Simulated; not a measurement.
# H4Mg4Y2Sb2Pt2, a composed functional: a self-consistent calculation at fixed positions

Program: an electronic-structure code (development build), plane waves with its own PAW datasets. The cell is a stack of two films. It was generated, and needn't be a real material.

## Input

Lengths are in Å, energies in eV and positions fractional. Keys for the starting density, mixing and convergence are left out.

```yaml
crystal:
  lattice:
    - [4.423245, 0.088381, -0.117691]
    - [-0.09716, -4.977055, 0.00606]
    - [-0.416671, -0.019517, 15.756799]
  atoms:
    - { symbol: H, position: [0.49778, 0.678486, 0.077019] }
    - { symbol: H, position: [0.478701, 0.717356, 0.35654] }
    - { symbol: H, position: [0.519272, 0.088841, 0.223899] }
    - { symbol: H, position: [0.52643, 0.048665, 0.507266] }
    - { symbol: Mg, position: [0.02931, 0.247434, 0.073312] }
    - { symbol: Mg, position: [0.013758, 0.216381, 0.359513] }
    - { symbol: Mg, position: [0.972422, 0.589356, 0.235457] }
    - { symbol: Mg, position: [0.007311, 0.581707, 0.496707] }
    - { symbol: "Y", position: [0.005374, 0.776354, 0.722193] }
    - { symbol: "Y", position: [0.527116, 0.304569, 0.944331] }
    - { symbol: Sb, position: [0.504834, 0.270441, 0.720683] }
    - { symbol: Sb, position: [0.008078, 0.854777, 0.959936] }
    - { symbol: Pt, position: [0.45222, 0.829445, 0.626054] }
    - { symbol: Pt, position: [0.050011, 0.283494, 0.853272] }
kpoints:
  mp_grid: { grid: [4, 4, 2], shift: [0.0, 0.5, 0.0] }
magnetization:
  spin_polarized: false
scf:
  occupations: { method: gaussian, width: 0.08 }
  lower_state_search: "off"
hamiltonian:
  pseudopotentials: { kind: paw }
  xc: { exchange: b88, correlation: pbe }
basis:
  ecutwfc: 420
```

## Result

- Free energy: -53625.8670 eV per cell, -3830.4191 eV per atom (its zero depends on the PAW datasets)
- Energy extrapolated to zero smearing: -53625.8529 eV per cell
- Valence electrons: 132
- k-points at the start of the run: 16
- Spin: not polarised

Electrons near each atom are the smooth valence density's integral over a sphere (radii in Å: H 0.66, Mg 1.40, Y 1.40, Sb 1.40, Pt 1.40). The spheres may overlap, only waves up to 11 Å⁻¹ are summed, and the values aren't ionic charges.

| Atom | Electrons |
|---|---|
| H 1 | 0.50 |
| H 2 | 0.50 |
| H 3 | 0.50 |
| H 4 | 0.50 |
| Mg 5 | 8.85 |
| Mg 6 | 8.69 |
| Mg 7 | 8.64 |
| Mg 8 | 8.63 |
| Y 9 | 8.92 |
| Y 10 | 9.09 |
| Sb 11 | 13.10 |
| Sb 12 | 13.17 |
| Pt 13 | 16.97 |
| Pt 14 | 17.09 |

Long-wave Fourier components of the smooth valence density, as its integral over the cell times exp(-iG·r), in electrons:

| h k l | d, Å | Re | Im |
|---|---|---|---|
| 0 0 1 | 15.740 | 11.0 | 34.7 |
| 0 0 2 | 7.870 | -2.80 | 4.12 |
| 0 0 3 | 5.247 | 18.4 | 9.06 |
| 0 1 0 | 4.974 | -3.10 | -10.7 |
| 0 1 1 | 4.744 | 4.16 | -11.6 |
| 0 1 -1 | 4.742 | 1.07 | -28.9 |
| 1 0 0 | 4.416 | 28.5 | -8.91 |
| 1 0 -1 | 4.312 | 11.4 | 18.7 |
| 0 1 2 | 4.206 | 29.8 | 1.33 |
| 0 1 -2 | 4.203 | -20.7 | 11.9 |
| 1 0 1 | 4.194 | 23.6 | -17.7 |
| 1 0 -2 | 3.941 | 8.43 | -29.0 |
| 0 0 4 | 3.935 | 1.53 | 13.0 |
| 1 0 2 | 3.767 | 7.37 | 26.5 |

This state isn't known to be the ground state.
